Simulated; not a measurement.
# Tl2Cr2S4, PBE +U with spin-orbit coupling: a self-consistent calculation at fixed positions

Program: an electronic-structure code (development build), plane waves with its own PAW datasets. The cell is a known structure type with other elements put in, at an estimated volume. It was generated, and needn't be a real material.

## Input

Lengths are in Å, energies in eV and positions fractional. Keys for the starting density, mixing and convergence are left out.

```yaml
crystal:
  lattice:
    - [0.0, 5.294365, 0.0]
    - [5.81186, -2.647183, 0.0]
    - [2.730081, 2.647183, -6.070438]
  atoms:
    - { symbol: Tl, position: [0.034, 0.709, 0.641] }
    - { symbol: Tl, position: [0.966, 0.291, 0.359] }
    - { symbol: Cr, position: [0.254, 0.0, 0.0], spin: 3, spin_axis: [0.94044, -0.23343, -0.24716] }
    - { symbol: Cr, position: [0.746, 0.0, 0.0], spin: 3, spin_axis: [0.368, 0.67104, 0.64365] }
    - { symbol: S, position: [0.259, 0.219, 0.701] }
    - { symbol: S, position: [0.741, 0.781, 0.299] }
    - { symbol: S, position: [0.416, 0.74, 0.908] }
    - { symbol: S, position: [0.584, 0.26, 0.092] }
kpoints:
  mp_grid: { grid: [4, 4, 3], shift: [0.0, 0.0, 0.5] }
magnetization:
  noncollinear: true
  spin_orbit: true
scf:
  occupations: { method: fermi_dirac }
hamiltonian:
  pseudopotentials: { kind: paw_fr }
  xc: pbe
  hubbard:
    projectors: all-electron-ortho-atomic
    sites: [{ species: Cr, l: d, u_eff: 4.9 }]
basis:
  ecutwfc: 420
```

## Result

- Free energy: -33320.4987 eV per cell, -4165.0623 eV per atom (its zero depends on the PAW datasets)
- Energy extrapolated to zero smearing: -33320.4609 eV per cell
- Valence electrons: 78
- k-points at the start of the run: 48
- Spin: spinor wavefunctions
- Total spin moment of the cell: about (6.0, 0.2, 0.5) μB

Electrons near each atom are the smooth valence density's integral over a sphere (radii in Å: Tl 1.40, Cr 1.40, S 1.32). The spheres may overlap, only waves up to 11 Å⁻¹ are summed, and the values aren't ionic charges. The spin moments are the program's own, under a smooth weight round each atom that overlaps its neighbours', so an atom can show some of a neighbour's spin and they needn't add up to the total.

| Atom | Electrons | Spin moment (x, y, z), μB |
|---|---|---|
| Tl 1 | 11.14 | -0.01, 0.00, 0.00 |
| Tl 2 | 11.14 | -0.01, 0.00, 0.00 |
| Cr 3 | 13.65 | 3.18, 0.13, 0.26 |
| Cr 4 | 13.65 | 3.18, 0.13, 0.26 |
| S 5 | 5.32 | -0.21, -0.01, -0.01 |
| S 6 | 5.32 | -0.21, -0.01, -0.01 |
| S 7 | 5.38 | -0.17, -0.01, -0.01 |
| S 8 | 5.38 | -0.17, -0.01, -0.01 |

Eigenvalues of the Hubbard occupation matrices (spin and orbital together):

- Cr 3 3d: 0.06 0.07 0.11 0.12 0.14 0.76 0.81 0.85 0.92 0.97
- Cr 4 3d: 0.06 0.07 0.11 0.12 0.14 0.76 0.81 0.85 0.92 0.97

Long-wave Fourier components of the smooth valence density, as the integral over the cell of the density times exp(-iG·r), in electrons:

| h k l | d, Å | Re | Im |
|---|---|---|---|
| 0 0 1 | 6.070 | 16.4 | 0.00 |
| 0 1 0 | 5.301 | 20.0 | 0.00 |
| 0 1 1 | 5.182 | 14.4 | 0.00 |
| 1 -1 0 | 4.715 | -4.90 | 0.00 |
| 1 0 1 | 4.715 | -4.90 | 0.00 |
| 1 -1 1 | 4.162 | 9.85 | 0.00 |
| 1 0 0 | 4.162 | 9.85 | 0.00 |
| 1 0 2 | 3.400 | -9.42 | 0.00 |
| 1 -1 -1 | 3.400 | -9.42 | 0.00 |
| 0 1 -1 | 3.367 | 30.9 | 0.00 |
| 0 1 2 | 3.276 | 24.8 | 0.00 |
| 1 -2 0 | 3.110 | -3.56 | 0.00 |
| 1 1 1 | 3.110 | -3.56 | 0.00 |
| 0 0 2 | 3.035 | 13.8 | 0.00 |

This state isn't known to be the ground state.
